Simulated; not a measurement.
# ClAs2Pd4, r2SCAN: a self-consistent calculation at fixed positions

Program: an electronic-structure code (development build), plane waves with its own PAW datasets. The cell is a known structure type with other elements put in, at an estimated volume. It was generated, and needn't be a real material.

## Input

Lengths are in Å, energies in eV and positions fractional. Keys for the starting density, mixing and convergence are left out.

```yaml
crystal:
  lattice:
    - [2.110742, 3.655908, 0.0]
    - [-2.110742, 3.655908, 0.0]
    - [0.0, -2.437272, 7.85171]
  atoms:
    - { symbol: Cl, position: [0.0, 0.0, 0.0] }
    - { symbol: As, position: [0.2474, 0.2474, 0.7422] }
    - { symbol: As, position: [0.7526, 0.7526, 0.2578] }
    - { symbol: Pd, position: [0.1434, 0.1434, 0.4302] }
    - { symbol: Pd, position: [0.8566, 0.8566, 0.5698] }
    - { symbol: Pd, position: [0.4385, 0.4385, 0.3155] }
    - { symbol: Pd, position: [0.5615, 0.5615, 0.6845] }
kpoints:
  mp_grid: { grid: [5, 5, 3], shift: [0.0, 0.0, 0.5] }
magnetization:
  spin_polarized: false
scf:
  occupations: { method: fermi_dirac }
  lower_state_search: "off"
hamiltonian:
  pseudopotentials: { kind: paw }
  xc: r2scan
basis:
  ecutwfc: 500
```

## Result

- Free energy: -38756.9365 eV per cell, -5536.7052 eV per atom (its zero depends on the PAW datasets)
- Energy extrapolated to zero smearing: -38756.9058 eV per cell
- Valence electrons: 109
- k-points at the start of the run: 24
- Spin: not polarised

Electrons near each atom are the smooth valence density's integral over a sphere (radii in Å: Cl 1.28, As 1.40, Pd 1.40). The spheres may overlap, only waves up to 11 Å⁻¹ are summed, and the values aren't ionic charges.

| Atom | Electrons |
|---|---|
| Cl 1 | 6.14 |
| As 2 | 14.17 |
| As 3 | 14.17 |
| Pd 4 | 17.58 |
| Pd 5 | 17.58 |
| Pd 6 | 17.54 |
| Pd 7 | 17.54 |

Long-wave Fourier components of the smooth valence density, as its integral over the cell times exp(-iG·r), in electrons:

| h k l | d, Å | Re | Im |
|---|---|---|---|
| 0 0 1 | 7.852 | -38.8 | 0.00 |
| 0 0 2 | 3.926 | -19.2 | 0.00 |
| 0 1 0 | 3.613 | -3.33 | 0.00 |
| 1 0 0 | 3.613 | -3.33 | 0.00 |
| 1 1 -1 | 3.613 | -3.33 | 0.00 |
| 0 1 -1 | 3.492 | -4.94 | 0.00 |
| 1 0 -1 | 3.492 | -4.94 | 0.00 |
| 1 1 0 | 3.492 | -4.94 | 0.00 |
| 0 1 1 | 3.106 | 3.32 | 0.00 |
| 1 0 1 | 3.106 | 3.32 | 0.00 |
| 1 1 -2 | 3.106 | 3.31 | 0.00 |
| 0 1 -2 | 2.888 | 8.35 | 0.00 |
| 1 0 -2 | 2.888 | 8.35 | 0.00 |
| 1 1 1 | 2.888 | 8.35 | 0.00 |

This state isn't known to be the ground state.
